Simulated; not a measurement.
# Se2K2Cu2, CAM-B3LYP: a self-consistent calculation at fixed positions

Program: an electronic-structure code (development build), plane waves with its own PAW datasets. The cell is strained, with displaced atoms. It was generated, and needn't be a real material.

## Input

Lengths are in Å, energies in eV and positions fractional. Keys for the starting density, mixing and convergence are left out.

```yaml
crystal:
  lattice:
    - [4.190649, 0.00188, 0.001198]
    - [-2.093696, 3.61913, -0.001442]
    - [0.002735, -0.00222, 9.547708]
  atoms:
    - { symbol: Se, position: [0.283707, 0.568337, 0.277066] }
    - { symbol: Se, position: [0.667816, 0.323484, 0.759466] }
    - { symbol: K, position: [0.024634, 0.974882, 0.985289] }
    - { symbol: K, position: [0.96567, 0.005334, 0.48952] }
    - { symbol: Cu, position: [0.305174, 0.645502, 0.761623], spin: 1.0 }
    - { symbol: Cu, position: [0.679822, 0.381028, 0.250505], spin: 1.0 }
kpoints:
  mp_grid: { grid: [3, 3, 1], shift: [0, 0, 0] }
magnetization:
  spin_polarized: true
scf:
  occupations: { method: methfessel_paxton, width: 0.0117 }
hamiltonian:
  pseudopotentials: { kind: paw }
  xc: cam_b3lyp
basis:
  ecutwfc: 420
```

## Result

The hybrid ran on the mesh above. Its free energy and density were then corrected to a 5×5×2 mesh, by adding the change that a BLYP run showed between the two meshes.

- Free energy: -27324.7809 eV per cell, -4554.1302 eV per atom (its zero depends on the PAW datasets)
- Valence electrons: 88
- k-points at the start of the run: 5
- Spin: collinear, with every site's spin moment under 0.01 μB

Electrons near each atom are the smooth valence density's integral over a sphere (radii in Å: Se 1.40, K 1.40, Cu 1.40). The spheres may overlap, only waves up to 11 Å⁻¹ are summed, and the values aren't ionic charges.

| Atom | Electrons |
|---|---|
| Se 1 | 15.34 |
| Se 2 | 15.21 |
| K 3 | 7.87 |
| K 4 | 7.86 |
| Cu 5 | 18.61 |
| Cu 6 | 18.75 |

Long-wave Fourier components of the smooth valence density, as the integral over the cell of the density times exp(-iG·r), in electrons:

| h k l | d, Å | Re | Im |
|---|---|---|---|
| 0 0 1 | 9.548 | -0.44 | 0.35 |
| 0 0 2 | 4.774 | -46.8 | 10.9 |
| 1 0 0 | 3.628 | -9.13 | -1.57 |
| 1 -1 0 | 3.626 | -11.4 | -0.26 |
| 0 1 0 | 3.620 | -26.1 | -3.36 |
| 1 0 1 | 3.392 | 6.57 | -2.45 |
| 1 0 -1 | 3.391 | -7.04 | 1.29 |
| 1 -1 1 | 3.390 | -6.82 | -12.2 |
| 1 -1 -1 | 3.389 | 5.49 | 2.92 |
| 0 1 -1 | 3.385 | 8.04 | -6.84 |
| 0 1 1 | 3.384 | -6.50 | 7.88 |
| 0 0 3 | 3.183 | 0.26 | -0.47 |
| 1 0 2 | 2.889 | 32.0 | 0.68 |
| 1 0 -2 | 2.888 | 23.5 | 1.97 |

This state isn't known to be the ground state.
